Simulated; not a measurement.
# Mn4Gd2, PBE: a self-consistent calculation at fixed positions

Program: an electronic-structure code (development build), plane waves with its own PAW datasets. The cell is a known structure type with other elements put in, at an estimated volume. It was generated, and needn't be a real material.

## Input

Lengths are in Å, energies in eV and positions fractional. Keys for the starting density, mixing and convergence are left out.

```yaml
crystal:
  lattice:
    - [0.0, 3.677024, 3.677024]
    - [3.677024, 0.0, 3.677024]
    - [3.677024, 3.677024, 0.0]
  atoms:
    - { symbol: Mn, position: [0.625, 0.625, 0.625] }
    - { symbol: Mn, position: [0.125, 0.625, 0.625] }
    - { symbol: Mn, position: [0.625, 0.625, 0.125] }
    - { symbol: Mn, position: [0.625, 0.125, 0.625] }
    - { symbol: Gd, position: [0.0, 0.0, 0.0] }
    - { symbol: Gd, position: [0.25, 0.25, 0.25] }
kpoints:
  mp_grid: { grid: [4, 4, 4], shift: [0.0, 0.0, 0.0] }
magnetization:
  spin_polarized: false
scf:
  occupations: { method: fermi_dirac }
  lower_state_search: "off"
hamiltonian:
  pseudopotentials: { kind: paw }
  xc: pbe
basis:
  ecutwfc: 420
```

## Result

- Free energy: -34244.7438 eV per cell, -5707.4573 eV per atom (its zero depends on the PAW datasets)
- Energy extrapolated to zero smearing: -34243.9439 eV per cell
- Valence electrons: 96
- k-points at the start of the run: 8
- Spin: not polarised

Electrons near each atom are the smooth valence density's integral over a sphere (radii in Å: Mn 1.40, Gd 1.40). The spheres may overlap, only waves up to 11 Å⁻¹ are summed, and the values aren't ionic charges.

| Atom | Electrons |
|---|---|
| Mn 1 | 14.61 |
| Mn 2 | 14.61 |
| Mn 3 | 14.61 |
| Mn 4 | 14.61 |
| Gd 5 | 16.05 |
| Gd 6 | 16.05 |

Long-wave Fourier components of the smooth valence density, as its integral over the cell times exp(-iG·r), in electrons:

| h k l | d, Å | Re | Im |
|---|---|---|---|
| 0 1 0 | 4.246 | -4.08 | 4.08 |
| 1 0 0 | 4.246 | -4.08 | 4.08 |
| 0 0 1 | 4.246 | -4.08 | 4.08 |
| 1 1 1 | 4.246 | -4.08 | -4.08 |
| 1 -1 0 | 2.600 | 18.3 | 0.00 |
| 0 1 -1 | 2.600 | 18.3 | 0.00 |
| 1 0 -1 | 2.600 | 18.3 | 0.00 |
| 1 2 1 | 2.600 | 18.3 | 0.00 |
| 2 1 1 | 2.600 | 18.3 | 0.00 |
| 1 1 2 | 2.600 | 18.3 | 0.00 |
| 0 2 1 | 2.217 | 19.2 | 19.2 |
| 1 1 -1 | 2.217 | 19.2 | -19.2 |
| 1 2 0 | 2.217 | 19.2 | 19.2 |
| 1 -1 1 | 2.217 | 19.2 | -19.2 |

This state isn't known to be the ground state.
